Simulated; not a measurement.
# TiRb2Cl6, PBE: a self-consistent calculation at fixed positions

Program: an electronic-structure code (development build), plane waves with its own PAW datasets. The cell is strained, with displaced atoms. It was generated, and needn't be a real material.

## Input

Lengths are in Å, energies in eV and positions fractional. Keys for the starting density, mixing and convergence are left out.

```yaml
crystal:
  lattice:
    - [-0.031754, 4.908472, 4.947316]
    - [4.856439, -0.02709, 4.942651]
    - [4.856453, 4.903822, -0.027104]
  atoms:
    - { symbol: Ti, position: [0.980346, 0.997985, 0.051274] }
    - { symbol: Rb, position: [0.190086, 0.294292, 0.267481] }
    - { symbol: Rb, position: [0.708956, 0.784868, 0.752252] }
    - { symbol: Cl, position: [0.776012, 0.24123, 0.263135] }
    - { symbol: Cl, position: [0.275944, 0.75953, 0.192263] }
    - { symbol: Cl, position: [0.272457, 0.741052, 0.752989] }
    - { symbol: Cl, position: [0.744604, 0.232, 0.798712] }
    - { symbol: Cl, position: [0.210132, 0.250079, 0.728369] }
    - { symbol: Cl, position: [0.757649, 0.728865, 0.25076] }
kpoints:
  mp_grid: { grid: [3, 3, 3], shift: [0.0, 0.5, 0.0] }
magnetization:
  spin_polarized: false
scf:
  occupations: { method: fermi_dirac }
  lower_state_search: "off"
hamiltonian:
  pseudopotentials: { kind: paw }
  xc: pbe
basis:
  ecutwfc: 420
```

## Result

- Free energy: -15526.5745 eV per cell, -1725.1749 eV per atom (its zero depends on the PAW datasets)
- Energy extrapolated to zero smearing: -15526.5739 eV per cell
- Valence electrons: 72
- k-points at the start of the run: 14
- Spin: not polarised

Electrons near each atom are the smooth valence density's integral over a sphere (radii in Å: Ti 1.40, Rb 1.40, Cl 1.28). The spheres may overlap, only waves up to 11 Å⁻¹ are summed, and the values aren't ionic charges.

| Atom | Electrons |
|---|---|
| Ti 1 | 11.00 |
| Rb 2 | 7.48 |
| Rb 3 | 7.47 |
| Cl 4 | 6.26 |
| Cl 5 | 6.27 |
| Cl 6 | 6.19 |
| Cl 7 | 6.22 |
| Cl 8 | 6.22 |
| Cl 9 | 6.20 |

Long-wave Fourier components of the smooth valence density, as its integral over the cell times exp(-iG·r), in electrons:

| h k l | d, Å | Re | Im |
|---|---|---|---|
| 1 0 0 | 5.693 | 11.4 | 1.56 |
| 0 1 0 | 5.686 | 9.80 | 0.26 |
| 0 0 1 | 5.685 | 11.4 | -2.75 |
| 1 1 1 | 5.644 | 13.0 | -1.14 |
| 1 1 0 | 4.958 | 7.41 | -2.88 |
| 1 0 1 | 4.920 | 7.51 | -5.16 |
| 0 1 1 | 4.872 | 7.22 | 2.93 |
| 0 1 -1 | 3.500 | 9.51 | 1.67 |
| 1 0 -1 | 3.487 | 7.01 | 7.00 |
| 2 1 1 | 3.484 | 9.26 | -1.86 |
| 1 -1 0 | 3.473 | 7.66 | 8.97 |
| 1 2 1 | 3.464 | 9.23 | -5.33 |
| 1 1 2 | 3.451 | 8.85 | -0.50 |
| 1 1 -1 | 2.990 | 10.3 | 3.03 |

This state isn't known to be the ground state.
